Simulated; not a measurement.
# F6FeSn, r2SCAN with spin-orbit coupling: a self-consistent calculation at fixed positions

Program: an electronic-structure code (development build), plane waves with its own PAW datasets. The cell matches entry 1537432 of the Crystallography Open Database, at 0.979 times its volume per atom.

## Input

Lengths are in Å, energies in eV and positions fractional. Keys for the starting density, mixing and convergence are left out.

```yaml
crystal:
  lattice:
    - [5.232065, 0.0, 0.0]
    - [-2.616032, 4.531107, 0.0]
    - [-2.616032, 1.510369, 4.653926]
  atoms:
    - { symbol: F, position: [0.421, 0.981, 0.249] }
    - { symbol: F, position: [0.019, 0.191, 0.249] }
    - { symbol: F, position: [0.809, 0.579, 0.249] }
    - { symbol: F, position: [0.579, 0.019, 0.751] }
    - { symbol: F, position: [0.981, 0.809, 0.751] }
    - { symbol: F, position: [0.191, 0.421, 0.751] }
    - { symbol: Fe, position: [0.5, 0.5, 0.5], spin: 4, spin_axis: [0.63396, 0.74654, 0.2019] }
    - { symbol: Sn, position: [0.0, 0.0, 0.0] }
kpoints:
  mp_grid: { grid: [4, 4, 4], shift: [0.0, 0.0, 0.5] }
magnetization:
  noncollinear: true
  spin_orbit: true
scf:
  occupations: { method: fermi_dirac }
hamiltonian:
  pseudopotentials: { kind: paw_fr }
  xc: r2scan
basis:
  ecutwfc: 500
```

## Result

- Free energy: -15372.7511 eV per cell, -1921.5939 eV per atom (its zero depends on the PAW datasets)
- Energy extrapolated to zero smearing: -15372.7493 eV per cell
- Valence electrons: 72
- k-points at the start of the run: 32
- Spin: spinor wavefunctions
- Total spin moment of the cell: about (2.5, 3.0, 0.8) μB

Electrons near each atom are the smooth valence density's integral over a sphere (radii in Å: F 0.96, Fe 1.40, Sn 1.40). The spheres may overlap, only waves up to 11 Å⁻¹ are summed, and the values aren't ionic charges. The spin moments are the program's own, under a smooth weight round each atom that overlaps its neighbours', so an atom can show some of a neighbour's spin and they needn't add up to the total.

| Atom | Electrons | Spin moment (x, y, z), μB |
|---|---|---|
| F 1 | 6.72 | 0.03, 0.03, 0.01 |
| F 2 | 6.72 | 0.03, 0.04, 0.01 |
| F 3 | 6.72 | 0.03, 0.04, 0.01 |
| F 4 | 6.72 | 0.03, 0.03, 0.01 |
| F 5 | 6.72 | 0.03, 0.04, 0.01 |
| F 6 | 6.72 | 0.03, 0.04, 0.01 |
| Fe 7 | 14.41 | 2.27, 2.68, 0.72 |
| Sn 8 | 12.71 | 0.00, 0.00, 0.00 |

Long-wave Fourier components of the smooth valence density, as its integral over the cell times exp(-iG·r), in electrons:

| h k l | d, Å | Re | Im |
|---|---|---|---|
| 0 0 1 | 4.654 | -2.55 | 0.00 |
| 0 1 0 | 4.310 | 3.11 | 0.00 |
| 1 0 0 | 4.310 | 3.06 | 0.00 |
| 1 -1 -1 | 4.310 | 3.09 | 0.00 |
| 0 1 1 | 3.801 | 17.6 | 0.00 |
| 1 0 -1 | 3.801 | 17.7 | 0.00 |
| 1 -1 0 | 3.801 | 17.6 | 0.00 |
| 0 1 -1 | 2.765 | 21.7 | 0.00 |
| 1 0 1 | 2.765 | 21.7 | 0.00 |
| 1 -1 -2 | 2.765 | 21.7 | 0.00 |
| 1 1 0 | 2.616 | 4.19 | 0.00 |
| 1 -2 -1 | 2.616 | 4.10 | 0.00 |
| 2 -1 -1 | 2.616 | 4.19 | 0.00 |
| 0 1 2 | 2.377 | -7.75 | 0.00 |

This state isn't known to be the ground state.
